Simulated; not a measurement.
# Fe4Yb2, PBE: a self-consistent calculation at fixed positions

Program: an electronic-structure code (development build), plane waves with its own PAW datasets. The cell matches entry 1523366 of the Crystallography Open Database, at 1.036 times its volume per atom.

## Input

Lengths are in Å, energies in eV and positions fractional. Keys for the starting density, mixing and convergence are left out.

```yaml
crystal:
  lattice:
    - [0.0, 3.66247296, 3.66247296]
    - [3.66247296, 0.0, 3.66247296]
    - [3.66247296, 3.66247296, 0.0]
  atoms:
    - { symbol: Fe, position: [0.625, 0.625, 0.625] }
    - { symbol: Fe, position: [0.125, 0.625, 0.625] }
    - { symbol: Fe, position: [0.625, 0.625, 0.125] }
    - { symbol: Fe, position: [0.625, 0.125, 0.625] }
    - { symbol: Yb, position: [0.0, 0.0, 0.0] }
    - { symbol: Yb, position: [0.25, 0.25, 0.25] }
kpoints:
  mp_grid: { grid: [4, 4, 4], shift: [0.0, 0.0, 0.0] }
magnetization:
  spin_polarized: false
scf:
  occupations: { method: fermi_dirac }
  lower_state_search: "off"
hamiltonian:
  pseudopotentials: { kind: paw }
  xc: pbe
basis:
  ecutwfc: 420
```

## Result

- Free energy: -45510.4490 eV per cell, -7585.0748 eV per atom (its zero depends on the PAW datasets)
- Energy extrapolated to zero smearing: -45510.1230 eV per cell
- Valence electrons: 112
- k-points at the start of the run: 8
- Spin: not polarised

Electrons near each atom are the smooth valence density's integral over a sphere (radii in Å: Fe 1.40, Yb 1.40). The spheres may overlap, only waves up to 11 Å⁻¹ are summed, and the values aren't ionic charges.

| Atom | Electrons |
|---|---|
| Fe 1 | 15.67 |
| Fe 2 | 15.67 |
| Fe 3 | 15.67 |
| Fe 4 | 15.67 |
| Yb 5 | 22.17 |
| Yb 6 | 22.17 |

Long-wave Fourier components of the smooth valence density, as its integral over the cell times exp(-iG·r), in electrons:

| h k l | d, Å | Re | Im |
|---|---|---|---|
| 0 1 0 | 4.229 | 0.45 | -0.45 |
| 1 0 0 | 4.229 | 0.45 | -0.45 |
| 1 1 1 | 4.229 | 0.45 | 0.45 |
| 0 0 1 | 4.229 | 0.45 | -0.45 |
| 0 1 -1 | 2.590 | 29.7 | 0.00 |
| 1 0 -1 | 2.590 | 29.7 | 0.00 |
| 1 1 2 | 2.590 | 29.7 | 0.00 |
| 1 2 1 | 2.590 | 29.7 | 0.00 |
| 1 -1 0 | 2.590 | 29.7 | 0.00 |
| 2 1 1 | 2.590 | 29.7 | 0.00 |
| 0 2 1 | 2.209 | 26.0 | 26.0 |
| 1 2 2 | 2.209 | 26.0 | -26.0 |
| 2 0 1 | 2.209 | 26.0 | 26.0 |
| 2 1 2 | 2.209 | 26.0 | -26.0 |

This state isn't known to be the ground state.
